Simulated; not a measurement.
# Ce4Ni4Ga4, r2SCAN: a self-consistent calculation at fixed positions

Program: an electronic-structure code (development build), plane waves with its own PAW datasets. The cell is a known structure type with other elements put in, at an estimated volume. It was generated, and needn't be a real material.

## Input

Lengths are in Å, energies in eV and positions fractional. Keys for the starting density, mixing and convergence are left out.

```yaml
crystal:
  lattice:
    - [7.300205, 0.0, 0.0]
    - [0.0, 7.372801, 0.0]
    - [0.0, 0.0, 4.453396]
  atoms:
    - { symbol: Ce, position: [0.48165, 0.19701, 0.75] }
    - { symbol: Ce, position: [0.51835, 0.80299, 0.25] }
    - { symbol: Ce, position: [0.01835, 0.69701, 0.25] }
    - { symbol: Ce, position: [0.98165, 0.30299, 0.75] }
    - { symbol: Ni, position: [0.6892, 0.5821, 0.7479] }
    - { symbol: Ni, position: [0.3108, 0.4179, 0.2479] }
    - { symbol: Ni, position: [0.8108, 0.0821, 0.2479] }
    - { symbol: Ni, position: [0.1892, 0.9179, 0.7479] }
    - { symbol: Ga, position: [0.81428, 0.90024, 0.7567] }
    - { symbol: Ga, position: [0.18572, 0.09976, 0.2567] }
    - { symbol: Ga, position: [0.68572, 0.40024, 0.2567] }
    - { symbol: Ga, position: [0.31428, 0.59976, 0.7567] }
kpoints:
  mp_grid: { grid: [3, 3, 4], shift: [0.0, 0.0, 0.0] }
magnetization:
  spin_polarized: false
scf:
  occupations: { method: fermi_dirac }
  lower_state_search: standard
hamiltonian:
  pseudopotentials: { kind: paw }
  xc: r2scan
basis:
  ecutwfc: 500
```

## Result

- Free energy: -64907.3131 eV per cell, -5408.9428 eV per atom (its zero depends on the PAW datasets)
- Energy extrapolated to zero smearing: -64906.9439 eV per cell
- Valence electrons: 172
- k-points at the start of the run: 12
- Spin: not polarised

Electrons near each atom are the smooth valence density's integral over a sphere (radii in Å: Ce 1.40, Ni 1.38, Ga 1.40). The spheres may overlap, only waves up to 11 Å⁻¹ are summed, and the values aren't ionic charges.

| Atom | Electrons |
|---|---|
| Ce 1 | 9.32 |
| Ce 2 | 9.32 |
| Ce 3 | 9.32 |
| Ce 4 | 9.32 |
| Ni 5 | 17.59 |
| Ni 6 | 17.59 |
| Ni 7 | 17.59 |
| Ni 8 | 17.59 |
| Ga 9 | 12.19 |
| Ga 10 | 12.19 |
| Ga 11 | 12.19 |
| Ga 12 | 12.19 |

Long-wave Fourier components of the smooth valence density, as the integral over the cell of the density times exp(-iG·r), in electrons:

| h k l | d, Å | Re | Im |
|---|---|---|---|
| 1 1 0 | 5.188 | 24.8 | 0.00 |
| 1 -1 0 | 5.188 | 24.8 | 0.00 |
| 0 1 1 | 3.812 | -29.8 | 0.63 |
| 0 1 -1 | 3.812 | 29.8 | 0.63 |
| 0 2 0 | 3.686 | 23.8 | 0.00 |
| 2 0 0 | 3.650 | -47.4 | 0.00 |
| 1 1 1 | 3.379 | 18.5 | 1.84 |
| 1 1 -1 | 3.379 | -18.5 | 1.84 |
| 1 -1 1 | 3.379 | 18.5 | 1.84 |
| 1 -1 -1 | 3.379 | -18.5 | 1.84 |
| 1 2 0 | 3.291 | 10.4 | 0.00 |
| 1 -2 0 | 3.291 | -10.4 | 0.00 |
| 2 1 0 | 3.271 | 7.71 | 0.00 |
| 2 -1 0 | 3.271 | -7.71 | 0.00 |

This state isn't known to be the ground state. Spin polarisation was switched off, and a magnetic state may lie much lower.
